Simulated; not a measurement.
# Ru2AlNb, a composed functional: a self-consistent calculation at fixed positions

Program: an electronic-structure code (development build), plane waves with its own PAW datasets. The cell matches entry 1523383 of the Crystallography Open Database, at 1.014 times its volume per atom.

## Input

Lengths are in Å, energies in eV and positions fractional. Keys for the starting density, mixing and convergence are left out.

```yaml
crystal:
  lattice:
    - [0.0, 3.08125805, 3.08125805]
    - [3.08125805, 0.0, 3.08125805]
    - [3.08125805, 3.08125805, 0.0]
  atoms:
    - { symbol: Ru, position: [0.25, 0.25, 0.25] }
    - { symbol: Ru, position: [0.75, 0.75, 0.75] }
    - { symbol: Al, position: [0.0, 0.0, 0.0] }
    - { symbol: Nb, position: [0.5, 0.5, 0.5] }
kpoints:
  mp_grid: { grid: [5, 5, 5], shift: [0.0, 0.0, 0.0] }
magnetization:
  spin_polarized: false
scf:
  occupations: { method: fermi_dirac }
  lower_state_search: "off"
hamiltonian:
  pseudopotentials: { kind: paw }
  xc: { exchange: pbe, correlation: lyp }
basis:
  ecutwfc: 420
```

## Result

- Free energy: -16842.6980 eV per cell, -4210.6745 eV per atom (its zero depends on the PAW datasets)
- Energy extrapolated to zero smearing: -16842.6905 eV per cell
- Valence electrons: 48
- k-points at the start of the run: 10
- Spin: not polarised

Electrons near each atom are the smooth valence density's integral over a sphere (radii in Å: Ru 1.40, Al 1.40, Nb 1.40). The spheres may overlap, only waves up to 11 Å⁻¹ are summed, and the values aren't ionic charges.

| Atom | Electrons |
|---|---|
| Ru 1 | 15.41 |
| Ru 2 | 15.41 |
| Al 3 | 2.53 |
| Nb 4 | 11.59 |

Long-wave Fourier components of the smooth valence density, as its integral over the cell times exp(-iG·r), in electrons:

| h k l | d, Å | Re | Im |
|---|---|---|---|
| 0 0 1 | 3.558 | -7.06 | 0.00 |
| 0 1 0 | 3.558 | -7.06 | 0.00 |
| 1 0 0 | 3.558 | -7.06 | 0.00 |
| 1 1 1 | 3.558 | -7.06 | 0.00 |
| 0 1 1 | 3.081 | -12.3 | 0.00 |
| 1 0 1 | 3.081 | -12.3 | 0.00 |
| 1 1 0 | 3.081 | -12.3 | 0.00 |
| 0 1 -1 | 2.179 | 17.5 | 0.00 |
| 1 0 -1 | 2.179 | 17.5 | 0.00 |
| 1 1 2 | 2.179 | 17.5 | 0.00 |
| 1 2 1 | 2.179 | 17.5 | 0.00 |
| 1 -1 0 | 2.179 | 17.5 | 0.00 |
| 2 1 1 | 2.179 | 17.5 | 0.00 |
| 1 1 -1 | 1.858 | -3.32 | 0.00 |

This state isn't known to be the ground state.
